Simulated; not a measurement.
# Lu4Ru4Si8, PBE: a self-consistent calculation at fixed positions

Program: an electronic-structure code (development build), plane waves with its own PAW datasets. The cell is a known structure type with other elements put in, then strained and with its atoms displaced. It was generated, and needn't be a real material.

## Input

Lengths are in Å, energies in eV and positions fractional. Keys for the starting density, mixing and convergence are left out.

```yaml
crystal:
  lattice:
    - [6.188672, -0.007853, 0.0093]
    - [-0.007069, 5.570933, -0.000741]
    - [0.01006, -0.000891, 6.701537]
  atoms:
    - { symbol: Lu, position: [0.017987, 0.257266, 0.174146] }
    - { symbol: Lu, position: [0.480724, 0.744391, 0.656623] }
    - { symbol: Lu, position: [0.53528, 0.260215, 0.34082] }
    - { symbol: Lu, position: [0.99968, 0.736828, 0.829436] }
    - { symbol: Ru, position: [0.14724, 0.240287, 0.690226] }
    - { symbol: Ru, position: [0.305728, 0.719304, 0.194285] }
    - { symbol: Ru, position: [0.668826, 0.249442, 0.835612] }
    - { symbol: Ru, position: [0.810012, 0.780563, 0.341567] }
    - { symbol: Si, position: [0.339307, 0.093359, 0.961189] }
    - { symbol: Si, position: [0.123952, 0.916891, 0.475382] }
    - { symbol: Si, position: [0.867455, 0.439388, 0.546097] }
    - { symbol: Si, position: [0.629796, 0.581459, 0.01426] }
    - { symbol: Si, position: [0.651338, 0.912015, 0.019864] }
    - { symbol: Si, position: [0.844975, 0.103677, 0.529545] }
    - { symbol: Si, position: [0.15985, 0.598473, 0.464485] }
    - { symbol: Si, position: [0.347337, 0.429698, 0.9665] }
kpoints:
  mp_grid: { grid: [3, 3, 3], shift: [0.0, 0.0, 0.0] }
magnetization:
  spin_polarized: false
scf:
  occupations: { method: fermi_dirac }
  lower_state_search: "off"
hamiltonian:
  pseudopotentials: { kind: paw }
  xc: pbe
basis:
  ecutwfc: 420
```

## Result

- Free energy: -87525.4194 eV per cell, -5470.3387 eV per atom (its zero depends on the PAW datasets)
- Energy extrapolated to zero smearing: -87525.3029 eV per cell
- Valence electrons: 196
- k-points at the start of the run: 14
- Spin: not polarised

Electrons near each atom are the smooth valence density's integral over a sphere (radii in Å: Lu 1.40, Ru 1.40, Si 1.40). The spheres may overlap, only waves up to 11 Å⁻¹ are summed, and the values aren't ionic charges.

| Atom | Electrons |
|---|---|
| Lu 1 | 23.16 |
| Lu 2 | 23.21 |
| Lu 3 | 23.14 |
| Lu 4 | 23.21 |
| Ru 5 | 15.78 |
| Ru 6 | 15.71 |
| Ru 7 | 15.76 |
| Ru 8 | 15.67 |
| Si 9 | 4.64 |
| Si 10 | 5.09 |
| Si 11 | 4.91 |
| Si 12 | 4.96 |
| Si 13 | 4.65 |
| Si 14 | 5.17 |
| Si 15 | 5.19 |
| Si 16 | 5.05 |

Long-wave Fourier components of the smooth valence density, as its integral over the cell times exp(-iG·r), in electrons:

| h k l | d, Å | Re | Im |
|---|---|---|---|
| 0 0 1 | 6.702 | -4.29 | 0.76 |
| 1 0 0 | 6.189 | 2.88 | 0.32 |
| 0 1 0 | 5.571 | -4.65 | -0.10 |
| 1 0 1 | 4.553 | 22.6 | -1.89 |
| 1 0 -1 | 4.540 | 18.3 | -5.13 |
| 0 1 -1 | 4.285 | 21.8 | -5.00 |
| 0 1 1 | 4.283 | -27.1 | -3.68 |
| 1 -1 0 | 4.146 | -3.77 | 5.48 |
| 1 1 0 | 4.135 | 7.56 | 2.65 |
| 1 -1 1 | 3.529 | -4.76 | -3.50 |
| 1 -1 -1 | 3.522 | -14.2 | -1.03 |
| 1 1 1 | 3.522 | 8.73 | -0.79 |
| 1 1 -1 | 3.516 | 1.61 | 5.44 |
| 0 0 2 | 3.351 | -49.3 | 5.66 |

This state isn't known to be the ground state.
